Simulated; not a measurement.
# ZnAl2Se4Mg, r2SCAN0: a self-consistent calculation at fixed positions

Program: an electronic-structure code (development build), plane waves with its own PAW datasets. The cell is a crystal's, with a point defect. It was generated, and needn't be a real material.

## Input

Lengths are in Å, energies in eV and positions fractional. Keys for the starting density, mixing and convergence are left out.

```yaml
crystal:
  lattice:
    - [0.0897, 5.623652, 0.18033]
    - [5.555356, 0.0897, -0.045724]
    - [2.867812, 2.678083, -5.649989]
  atoms:
    - { symbol: Zn, position: [0.011668, 0.010815, 0.001858] }
    - { symbol: Al, position: [0.75344, 0.245621, 0.503232] }
    - { symbol: Se, position: [0.3812, 0.409995, 0.726343] }
    - { symbol: Se, position: [0.631244, 0.117932, 0.253214] }
    - { symbol: Se, position: [0.872689, 0.873218, 0.744217] }
    - { symbol: Se, position: [0.12119, 0.619965, 0.261731] }
    - { symbol: Al, position: [0.48341, 0.492908, 0.016132] }
    - { symbol: Mg, position: [0.078161, 0.011425, 0.314971] }
kpoints:
  mp_grid: { grid: [2, 3, 2], shift: [0, 0, 0] }
magnetization:
  spin_polarized: false
scf:
  occupations: { method: fermi_dirac, width: 0.0467 }
hamiltonian:
  pseudopotentials: { kind: paw }
  xc: r2scan0
basis:
  ecutwfc: 500
```

## Result

The hybrid ran on the mesh above. Its free energy and density were then corrected to a 4×4×3 mesh, by adding the change that an r2SCAN run showed between the two meshes.

- Free energy: -28243.6583 eV per cell, -3530.4573 eV per atom (its zero depends on the PAW datasets)
- Valence electrons: 92
- k-points at the start of the run: 8
- Spin: not polarised

Electrons near each atom are the smooth valence density's integral over a sphere (radii in Å: Zn 1.40, Al 1.40, Se 1.40, Mg 1.40). The spheres may overlap, only waves up to 11 Å⁻¹ are summed, and the values aren't ionic charges.

| Atom | Electrons |
|---|---|
| Zn 1 | 11.42 |
| Al 2 | 2.29 |
| Se 3 | 15.07 |
| Se 4 | 15.23 |
| Se 5 | 15.24 |
| Se 6 | 15.29 |
| Al 7 | 2.14 |
| Mg 8 | 9.43 |

Long-wave Fourier components of the smooth valence density, as its integral over the cell times exp(-iG·r), in electrons:

| h k l | d, Å | Re | Im |
|---|---|---|---|
| 0 0 1 | 5.708 | 3.15 | -8.49 |
| 1 0 0 | 5.169 | 16.5 | -2.32 |
| 0 1 1 | 5.028 | 4.19 | -8.60 |
| 0 1 0 | 4.959 | 15.3 | -0.43 |
| 1 0 1 | 4.915 | 2.60 | -7.22 |
| 1 1 1 | 4.014 | 2.83 | -5.67 |
| 1 -1 0 | 3.884 | 16.6 | 0.37 |
| 1 1 0 | 3.335 | 18.4 | 41.1 |
| 1 -1 -1 | 3.299 | 10.2 | -38.7 |
| 1 0 -1 | 3.247 | 9.34 | 8.28 |
| 1 1 2 | 3.234 | 8.55 | -40.0 |
| 0 1 2 | 3.165 | 2.60 | 3.48 |
| 1 -1 1 | 3.130 | 2.38 | 38.9 |
| 0 1 -1 | 3.113 | 9.30 | 8.45 |

This state isn't known to be the ground state.
